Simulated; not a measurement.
# Li4Cu2Er2, r2SCAN: a self-consistent calculation at fixed positions

Program: an electronic-structure code (development build), plane waves with its own PAW datasets. The cell is a known structure type with other elements put in, at an estimated volume. It was generated, and needn't be a real material.

## Input

Lengths are in Å, energies in eV and positions fractional. Keys for the starting density, mixing and convergence are left out.

```yaml
crystal:
  lattice:
    - [3.192535, 4.794876, 0.0]
    - [3.192535, -4.794876, 0.0]
    - [0.0, 0.0, -4.022495]
  atoms:
    - { symbol: Li, position: [0.61563, 0.80977, 0.75] }
    - { symbol: Li, position: [0.38437, 0.19023, 0.25] }
    - { symbol: Li, position: [0.80977, 0.61563, 0.25] }
    - { symbol: Li, position: [0.19023, 0.38437, 0.75] }
    - { symbol: Cu, position: [0.6747, 0.3253, 0.75] }
    - { symbol: Cu, position: [0.3253, 0.6747, 0.25] }
    - { symbol: Er, position: [0.13117, 0.86883, 0.75] }
    - { symbol: Er, position: [0.86883, 0.13117, 0.25] }
kpoints:
  mp_grid: { grid: [4, 4, 5], shift: [0.5, 0.5, 0.5] }
magnetization:
  spin_polarized: false
scf:
  occupations: { method: fermi_dirac, width: 0.0937 }
  lower_state_search: standard
hamiltonian:
  pseudopotentials: { kind: paw }
  xc: r2scan
basis:
  ecutwfc: 500
```

## Result

- Free energy: -38273.5252 eV per cell, -4784.1907 eV per atom (its zero depends on the PAW datasets)
- Energy extrapolated to zero smearing: -38273.1739 eV per cell
- Valence electrons: 94
- k-points at the start of the run: 40 (the crystal's symmetry wasn't imposed)
- Spin: not polarised

Electrons near each atom are the smooth valence density's integral over a sphere (radii in Å: Li 1.40, Cu 1.40, Er 1.40). The spheres may overlap, only waves up to 11 Å⁻¹ are summed, and the values aren't ionic charges.

| Atom | Electrons |
|---|---|
| Li 1 | 3.00 |
| Li 2 | 3.00 |
| Li 3 | 3.00 |
| Li 4 | 3.00 |
| Cu 5 | 18.49 |
| Cu 6 | 18.49 |
| Er 7 | 20.14 |
| Er 8 | 20.14 |

Long-wave Fourier components of the smooth valence density, as its integral over the cell times exp(-iG·r), in electrons:

| h k l | d, Å | Re | Im |
|---|---|---|---|
| 0 1 0 | 5.315 | 7.87 | 0.00 |
| 1 0 0 | 5.315 | 7.87 | 0.00 |
| 1 -1 0 | 4.795 | -19.5 | 0.00 |
| 0 1 1 | 3.207 | 3.60 | 0.01 |
| 0 1 -1 | 3.207 | -3.60 | -0.01 |
| 1 0 1 | 3.207 | -3.60 | -0.01 |
| 1 0 -1 | 3.207 | 3.60 | 0.01 |
| 1 1 0 | 3.192 | 53.3 | 0.02 |
| 1 -1 1 | 3.082 | 46.3 | 0.00 |
| 1 -1 -1 | 3.082 | -46.3 | 0.00 |
| 1 -2 0 | 2.858 | 6.41 | 0.00 |
| 2 -1 0 | 2.858 | 6.41 | 0.00 |
| 0 2 0 | 2.657 | -20.1 | 0.01 |
| 2 0 0 | 2.657 | -20.1 | 0.01 |

This state isn't known to be the ground state.
